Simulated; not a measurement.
# MnO, PBE: a self-consistent calculation at fixed positions

Program: an electronic-structure code (development build), plane waves with its own PAW datasets. The cell matches entry 1010436 of the Crystallography Open Database, at 0.985 times its volume per atom.

## Input

Lengths are in Å, energies in eV and positions fractional. Keys for the starting density, mixing and convergence are left out.

```yaml
crystal:
  lattice:
    - [0.0, 2.206165, 2.206165]
    - [2.206165, 0.0, 2.206165]
    - [2.206165, 2.206165, 0.0]
  atoms:
    - { symbol: Mn, position: [0.0, 0.0, 0.0] }
    - { symbol: O, position: [0.5, 0.5, 0.5] }
kpoints:
  mp_grid: { grid: [7, 7, 7], shift: [0.0, 0.0, 0.0] }
magnetization:
  spin_polarized: false
scf:
  occupations: { method: fermi_dirac }
  lower_state_search: "off"
hamiltonian:
  pseudopotentials: { kind: paw }
  xc: pbe
basis:
  ecutwfc: 420
```

## Result

- Free energy: -4464.2223 eV per cell, -2232.1111 eV per atom (its zero depends on the PAW datasets)
- Energy extrapolated to zero smearing: -4464.1093 eV per cell
- Valence electrons: 21
- k-points at the start of the run: 20
- Spin: not polarised

Electrons near each atom are the smooth valence density's integral over a sphere (radii in Å: Mn 1.40, O 0.95). The spheres may overlap, only waves up to 11 Å⁻¹ are summed, and the values aren't ionic charges.

| Atom | Electrons |
|---|---|
| Mn 1 | 14.34 |
| O 2 | 5.60 |

Long-wave Fourier components of the smooth valence density, as its integral over the cell times exp(-iG·r), in electrons:

| h k l | d, Å | Re | Im |
|---|---|---|---|
| 0 0 1 | 2.547 | 5.42 | 0.00 |
| 0 1 0 | 2.547 | 5.42 | 0.00 |
| 1 0 0 | 2.547 | 5.42 | 0.00 |
| 1 1 1 | 2.547 | 5.42 | 0.00 |
| 0 1 1 | 2.206 | 11.6 | 0.00 |
| 1 0 1 | 2.206 | 11.6 | 0.00 |
| 1 1 0 | 2.206 | 11.6 | 0.00 |
| 0 1 -1 | 1.560 | 7.53 | 0.00 |
| 1 0 -1 | 1.560 | 7.53 | 0.00 |
| 1 1 2 | 1.560 | 7.53 | 0.00 |
| 1 2 1 | 1.560 | 7.53 | 0.00 |
| 1 -1 0 | 1.560 | 7.53 | 0.00 |
| 2 1 1 | 1.560 | 7.53 | 0.00 |
| 0 1 2 | 1.330 | 2.94 | 0.00 |

This state isn't known to be the ground state.
